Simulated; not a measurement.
# In2V2O8, PBE: a self-consistent calculation at fixed positions

Program: an electronic-structure code (development build), plane waves with its own PAW datasets. The cell is disordered. It was generated, and needn't be a real material.

## Input

Lengths are in Å, energies in eV and positions fractional. Keys for the starting density, mixing and convergence are left out.

```yaml
crystal:
  lattice:
    - [5.351199, 0.55584, -0.013793]
    - [0.54867, 5.120563, -0.264418]
    - [0.124361, 0.628848, 5.933582]
  atoms:
    - { symbol: In, position: [0.490244, 0.240706, 0.941174] }
    - { symbol: In, position: [0.023891, 0.11082, 0.136165] }
    - { symbol: V, position: [0.833927, 0.927931, 0.587426] }
    - { symbol: V, position: [0.744681, 0.677769, 0.062073] }
    - { symbol: O, position: [0.862251, 0.35707, 0.755424] }
    - { symbol: O, position: [0.473889, 0.618041, 0.675324] }
    - { symbol: O, position: [0.46491, 0.302486, 0.500896] }
    - { symbol: O, position: [0.777647, 0.48767, 0.457412] }
    - { symbol: O, position: [0.132846, 0.428668, 0.384115] }
    - { symbol: O, position: [0.309618, 0.986501, 0.596131] }
    - { symbol: O, position: [0.411386, 0.651596, 0.36115] }
    - { symbol: O, position: [0.132334, 0.541891, 0.770012] }
kpoints:
  mp_grid: { grid: [4, 4, 3], shift: [0.5, 0.0, 0.0] }
magnetization:
  spin_polarized: false
scf:
  occupations: { method: fermi_dirac }
  lower_state_search: "off"
hamiltonian:
  pseudopotentials: { kind: paw }
  xc: pbe
basis:
  ecutwfc: 420
```

## Result

- Free energy: -21528.7801 eV per cell, -1794.0650 eV per atom (its zero depends on the PAW datasets)
- Energy extrapolated to zero smearing: -21528.5416 eV per cell
- Valence electrons: 100
- k-points at the start of the run: 24
- Spin: not polarised

Electrons near each atom are the smooth valence density's integral over a sphere (radii in Å: In 1.40, V 1.40, O 0.95). The spheres may overlap, only waves up to 11 Å⁻¹ are summed, and the values aren't ionic charges.

| Atom | Electrons |
|---|---|
| In 1 | 11.36 |
| In 2 | 11.34 |
| V 3 | 11.42 |
| V 4 | 11.57 |
| O 5 | 5.39 |
| O 6 | 5.29 |
| O 7 | 5.29 |
| O 8 | 5.31 |
| O 9 | 5.28 |
| O 10 | 5.28 |
| O 11 | 5.27 |
| O 12 | 5.32 |

Long-wave Fourier components of the smooth valence density, as its integral over the cell times exp(-iG·r), in electrons:

| h k l | d, Å | Re | Im |
|---|---|---|---|
| 0 0 1 | 5.958 | -6.42 | 7.02 |
| 1 0 0 | 5.261 | -0.42 | 9.40 |
| 0 1 0 | 5.037 | -8.54 | -4.79 |
| 1 1 0 | 4.086 | -1.48 | -0.60 |
| 1 0 1 | 3.979 | -0.05 | -0.31 |
| 0 1 1 | 3.947 | 3.15 | -6.40 |
| 1 0 -1 | 3.909 | 2.84 | 10.6 |
| 0 1 -1 | 3.753 | 1.21 | -4.71 |
| 1 1 1 | 3.460 | -15.8 | -2.96 |
| 1 -1 0 | 3.311 | 14.7 | 0.16 |
| 1 1 -1 | 3.286 | 4.26 | -2.79 |
| 0 0 2 | 2.979 | 12.1 | -10.8 |
| 1 -1 -1 | 2.922 | 1.05 | 2.26 |
| 1 -1 1 | 2.867 | 8.03 | -16.8 |

This state isn't known to be the ground state.
